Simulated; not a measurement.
# AgCd2Au, PBE with spin-orbit coupling: a self-consistent calculation at fixed positions

Program: an electronic-structure code (development build), plane waves with its own PAW datasets. The cell matches entry 2310024 of the Crystallography Open Database, at 0.997 times its volume per atom.

## Input

Lengths are in Å, energies in eV and positions fractional. Keys for the starting density, mixing and convergence are left out.

```yaml
crystal:
  lattice:
    - [0.0, 3.320076, 3.320076]
    - [3.320076, 0.0, 3.320076]
    - [3.320076, 3.320076, 0.0]
  atoms:
    - { symbol: Ag, position: [0.0, 0.0, 0.0] }
    - { symbol: Cd, position: [0.25, 0.25, 0.25] }
    - { symbol: Cd, position: [0.75, 0.75, 0.75] }
    - { symbol: Au, position: [0.5, 0.5, 0.5] }
kpoints:
  mp_grid: { grid: [5, 5, 5], shift: [0.0, 0.0, 0.0] }
magnetization:
  noncollinear: true
  spin_orbit: true
scf:
  occupations: { method: fermi_dirac, width: 0.0131 }
hamiltonian:
  pseudopotentials: { kind: paw_fr }
  xc: pbe
basis:
  ecutwfc: 420
```

## Result

- Free energy: -37294.4821 eV per cell, -9323.6205 eV per atom (its zero depends on the PAW datasets)
- Energy extrapolated to zero smearing: -37294.4801 eV per cell
- Valence electrons: 78
- k-points at the start of the run: 10
- Spin: spinor wavefunctions, with every site's spin moment under 0.01 μB

Electrons near each atom are the smooth valence density's integral over a sphere (radii in Å: Ag 1.40, Cd 1.40, Au 1.40). The spheres may overlap, only waves up to 11 Å⁻¹ are summed, and the values aren't ionic charges.

| Atom | Electrons |
|---|---|
| Ag 1 | 18.09 |
| Cd 2 | 18.81 |
| Cd 3 | 18.81 |
| Au 4 | 17.86 |

Long-wave Fourier components of the smooth valence density, as the integral over the cell of the density times exp(-iG·r), in electrons:

| h k l | d, Å | Re | Im |
|---|---|---|---|
| 0 0 1 | 3.834 | 0.63 | 0.00 |
| 0 1 0 | 3.834 | 0.63 | 0.00 |
| 1 0 0 | 3.834 | 0.63 | 0.00 |
| 1 1 1 | 3.834 | 0.63 | 0.00 |
| 0 1 1 | 3.320 | -2.43 | 0.00 |
| 1 0 1 | 3.320 | -2.43 | 0.00 |
| 1 1 0 | 3.320 | -2.43 | 0.00 |
| 1 2 1 | 2.348 | 41.0 | 0.00 |
| 2 1 1 | 2.348 | 41.0 | 0.00 |
| 0 1 -1 | 2.348 | 41.0 | 0.00 |
| 1 0 -1 | 2.348 | 41.0 | 0.00 |
| 1 1 2 | 2.348 | 41.0 | 0.00 |
| 1 -1 0 | 2.348 | 41.0 | 0.00 |
| 0 1 2 | 2.002 | 1.35 | 0.00 |

This state isn't known to be the ground state.
